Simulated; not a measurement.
# NiF6Pt, a composed functional +U: a self-consistent calculation at fixed positions

Program: an electronic-structure code (development build), plane waves with its own PAW datasets. The cell matches entry 1536617 of the Crystallography Open Database, at 1.041 times its volume per atom.

## Input

Lengths are in Å, energies in eV and positions fractional. Keys for the starting density, mixing and convergence are left out.

```yaml
crystal:
  lattice:
    - [4.996007, 0.0, 0.0]
    - [-2.498004, 4.326674, 0.0]
    - [-2.498004, 1.442225, 4.621053]
  atoms:
    - { symbol: Ni, position: [0.5, 0.5, 0.5] }
    - { symbol: F, position: [0.242, 0.118, 0.751] }
    - { symbol: F, position: [0.882, 0.373, 0.751] }
    - { symbol: F, position: [0.627, 0.758, 0.751] }
    - { symbol: F, position: [0.758, 0.882, 0.249] }
    - { symbol: F, position: [0.118, 0.627, 0.249] }
    - { symbol: F, position: [0.373, 0.242, 0.249] }
    - { symbol: Pt, position: [0.0, 0.0, 0.0] }
kpoints:
  mp_grid: { grid: [4, 4, 4], shift: [0.0, 0.0, 0.5] }
magnetization:
  spin_polarized: false
scf:
  occupations: { method: fermi_dirac }
  lower_state_search: "off"
hamiltonian:
  pseudopotentials: { kind: paw }
  xc: { exchange: r2scan, correlation: pbesol }
  hubbard:
    projectors: all-electron-ortho-atomic
    sites: [{ species: Ni, l: d, u_eff: 1.13 }]
basis:
  ecutwfc: 500
```

## Result

- Free energy: -23263.0369 eV per cell, -2907.8796 eV per atom (its zero depends on the PAW datasets)
- Energy extrapolated to zero smearing: -23262.9206 eV per cell
- Valence electrons: 78
- k-points at the start of the run: 12
- Spin: not polarised

Electrons near each atom are the smooth valence density's integral over a sphere (radii in Å: Ni 1.38, F 0.96, Pt 1.40). The spheres may overlap, only waves up to 11 Å⁻¹ are summed, and the values aren't ionic charges.

| Atom | Electrons |
|---|---|
| Ni 1 | 17.63 |
| F 2 | 6.77 |
| F 3 | 6.77 |
| F 4 | 6.77 |
| F 5 | 6.77 |
| F 6 | 6.77 |
| F 7 | 6.77 |
| Pt 8 | 17.65 |

Eigenvalues of the Hubbard occupation matrices (for one spin):

- Ni 1 3d: 0.57 0.57 0.99 0.99 1.00

Long-wave Fourier components of the smooth valence density, as its integral over the cell times exp(-iG·r), in electrons:

| h k l | d, Å | Re | Im |
|---|---|---|---|
| 0 0 1 | 4.621 | -1.33 | 0.00 |
| 0 1 0 | 4.130 | -0.76 | 0.00 |
| 1 0 0 | 4.130 | -0.76 | 0.00 |
| 1 -1 -1 | 4.130 | -0.76 | 0.00 |
| 1 0 -1 | 3.670 | 31.4 | 0.00 |
| 1 -1 0 | 3.670 | 31.4 | 0.00 |
| 0 1 1 | 3.670 | 31.4 | 0.00 |
| 0 1 -1 | 2.705 | 18.3 | 0.00 |
| 1 0 1 | 2.705 | 18.3 | 0.00 |
| 1 -1 -2 | 2.705 | 18.3 | 0.00 |
| 1 1 0 | 2.498 | 7.25 | 0.00 |
| 1 -2 -1 | 2.498 | 7.25 | 0.00 |
| 2 -1 -1 | 2.498 | 7.25 | 0.00 |
| 0 1 2 | 2.334 | -4.40 | 0.00 |

This state isn't known to be the ground state.
